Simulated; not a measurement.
# Fe2Sn2Ag4S8, r2SCAN: a self-consistent calculation at fixed positions

Program: an electronic-structure code (development build), plane waves with its own PAW datasets. The cell is a slab in vacuum. It was generated, and needn't be a real material.

## Input

Lengths are in Å, energies in eV and positions fractional. Keys for the starting density, mixing and convergence are left out.

```yaml
crystal:
  lattice:
    - [5.779061, 0.0, 0.0]
    - [0.268203, -5.766811, 0.0]
    - [0.0, 0.0, 26.74087671]
  atoms:
    - { symbol: Fe, position: [0.512696, 0.456614, 0.47230918] }
    - { symbol: Fe, position: [0.104965, 0.932566, 0.68213458] }
    - { symbol: Sn, position: [0.016177, 0.941128, 0.47178715] }
    - { symbol: Sn, position: [0.602836, 0.435054, 0.67495771] }
    - { symbol: Ag, position: [0.940324, 0.403225, 0.36816637] }
    - { symbol: Ag, position: [0.540326, 0.929395, 0.57017369] }
    - { symbol: Ag, position: [0.473337, 0.932772, 0.37070562] }
    - { symbol: Ag, position: [0.063932, 0.440595, 0.57555634] }
    - { symbol: S, position: [0.745627, 0.660868, 0.42080477] }
    - { symbol: S, position: [0.32261, 0.19382, 0.62463702] }
    - { symbol: S, position: [0.197883, 0.708709, 0.31786542] }
    - { symbol: S, position: [0.785712, 0.198098, 0.5214988] }
    - { symbol: S, position: [0.232089, 0.197789, 0.41589005] }
    - { symbol: S, position: [0.846279, 0.700768, 0.61867677] }
    - { symbol: S, position: [0.711947, 0.177629, 0.31854904] }
    - { symbol: S, position: [0.299806, 0.697011, 0.52173934] }
kpoints:
  mp_grid: { grid: [3, 3, 1], shift: [0.5, 0.5, 0.0] }
magnetization:
  spin_polarized: false
scf:
  occupations: { method: gaussian, width: 0.0273 }
  lower_state_search: "off"
hamiltonian:
  pseudopotentials: { kind: paw }
  xc: r2scan
efield:
  axis: 3
  dipole_correction: true
  amplitude: -0.142
basis:
  ecutwfc: 500
```

## Result

- Free energy: -58702.4095 eV per cell, -3668.9006 eV per atom (its zero depends on the PAW datasets)
- Energy extrapolated to zero smearing: -58702.4055 eV per cell
- Valence electrons: 184
- k-points at the start of the run: 5
- Spin: not polarised

Electrons near each atom are the smooth valence density's integral over a sphere (radii in Å: Fe 1.40, Sn 1.40, Ag 1.40, S 1.32). The spheres may overlap, only waves up to 11 Å⁻¹ are summed, and the values aren't ionic charges.

| Atom | Electrons |
|---|---|
| Fe 1 | 15.39 |
| Fe 2 | 14.88 |
| Sn 3 | 12.24 |
| Sn 4 | 12.04 |
| Ag 5 | 18.24 |
| Ag 6 | 18.20 |
| Ag 7 | 18.11 |
| Ag 8 | 18.27 |
| S 9 | 5.37 |
| S 10 | 5.39 |
| S 11 | 4.94 |
| S 12 | 5.39 |
| S 13 | 5.37 |
| S 14 | 5.42 |
| S 15 | 5.10 |
| S 16 | 5.47 |

Long-wave Fourier components of the smooth valence density, as its integral over the cell times exp(-iG·r), in electrons:

| h k l | d, Å | Re | Im |
|---|---|---|---|
| 0 0 1 | 26.741 | -137 | 3.90 |
| 0 0 2 | 13.370 | 39.1 | -1.29 |
| 0 0 3 | 8.914 | 31.4 | -2.99 |
| 0 0 4 | 6.685 | -36.0 | -1.86 |
| 1 0 0 | 5.773 | -1.50 | -0.85 |
| 0 1 0 | 5.767 | 0.43 | -0.13 |
| 1 0 1 | 5.643 | 9.10 | 2.94 |
| 1 0 -1 | 5.643 | -2.25 | -2.62 |
| 0 1 1 | 5.637 | -1.59 | 1.07 |
| 0 1 -1 | 5.637 | 5.26 | -0.90 |
| 0 0 5 | 5.348 | 4.16 | 16.4 |
| 1 0 2 | 5.300 | -13.2 | -2.08 |
| 1 0 -2 | 5.300 | -0.07 | 3.54 |
| 0 1 2 | 5.295 | -1.40 | 0.56 |

This state isn't known to be the ground state.
